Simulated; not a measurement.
# FCs2Cl6C, PBE: a self-consistent calculation at fixed positions

Program: an electronic-structure code (development build), plane waves with its own PAW datasets. The cell is a crystal's, with a point defect. It was generated, and needn't be a real material.

## Input

Lengths are in Å, energies in eV and positions fractional. Keys for the starting density, mixing and convergence are left out.

```yaml
crystal:
  lattice:
    - [-0.002452, 4.828046, 4.782568]
    - [4.823452, -0.073219, 4.853335]
    - [4.803112, 4.878474, -0.052879]
  atoms:
    - { symbol: F, position: [0.002493, 0.993255, 0.990259] }
    - { symbol: Cs, position: [0.26545, 0.245007, 0.244217] }
    - { symbol: Cs, position: [0.734207, 0.767651, 0.748932] }
    - { symbol: Cl, position: [0.778471, 0.22847, 0.226986] }
    - { symbol: Cl, position: [0.242032, 0.762358, 0.241042] }
    - { symbol: Cl, position: [0.228315, 0.782438, 0.747932] }
    - { symbol: Cl, position: [0.772511, 0.221649, 0.754424] }
    - { symbol: Cl, position: [0.218973, 0.245035, 0.78059] }
    - { symbol: Cl, position: [0.76984, 0.771003, 0.228666] }
    - { symbol: C, position: [0.513008, 0.648888, 0.429999] }
kpoints:
  mp_grid: { grid: [3, 3, 3], shift: [0.0, 0.5, 0.5] }
magnetization:
  spin_polarized: false
scf:
  occupations: { method: fermi_dirac, width: 0.0249 }
  lower_state_search: "off"
hamiltonian:
  pseudopotentials: { kind: paw }
  xc: pbe
basis:
  ecutwfc: 420
```

## Result

- Free energy: -18876.5535 eV per cell, -1887.6554 eV per atom (its zero depends on the PAW datasets)
- Energy extrapolated to zero smearing: -18876.5443 eV per cell
- Valence electrons: 71
- k-points at the start of the run: 14
- Spin: not polarised

Electrons near each atom are the smooth valence density's integral over a sphere (radii in Å: F 0.96, Cs 1.40, Cl 1.28, C 1.06). The spheres may overlap, only waves up to 11 Å⁻¹ are summed, and the values aren't ionic charges.

| Atom | Electrons |
|---|---|
| F 1 | 6.56 |
| Cs 2 | 6.72 |
| Cs 3 | 6.72 |
| Cl 4 | 6.06 |
| Cl 5 | 6.07 |
| Cl 6 | 6.07 |
| Cl 7 | 6.07 |
| Cl 8 | 6.06 |
| Cl 9 | 6.22 |
| C 10 | 3.13 |

Long-wave Fourier components of the smooth valence density, as its integral over the cell times exp(-iG·r), in electrons:

| h k l | d, Å | Re | Im |
|---|---|---|---|
| 0 1 0 | 5.662 | 9.72 | 2.51 |
| 0 0 1 | 5.630 | 6.73 | -0.81 |
| 1 0 0 | 5.554 | 6.63 | 0.08 |
| 1 1 1 | 5.550 | 5.68 | 2.07 |
| 1 0 1 | 4.889 | 8.39 | 2.11 |
| 1 1 0 | 4.843 | 7.65 | -2.40 |
| 0 1 1 | 4.814 | 8.41 | -1.23 |
| 0 1 -1 | 3.485 | 5.91 | -4.03 |
| 1 -1 0 | 3.438 | 7.03 | 3.18 |
| 1 1 2 | 3.422 | 7.27 | -1.17 |
| 1 2 1 | 3.421 | 5.53 | -0.70 |
| 1 0 -1 | 3.408 | 7.56 | -1.96 |
| 2 1 1 | 3.398 | 6.93 | -0.89 |
| 1 -1 1 | 2.967 | 4.31 | -1.66 |

This state isn't known to be the ground state.
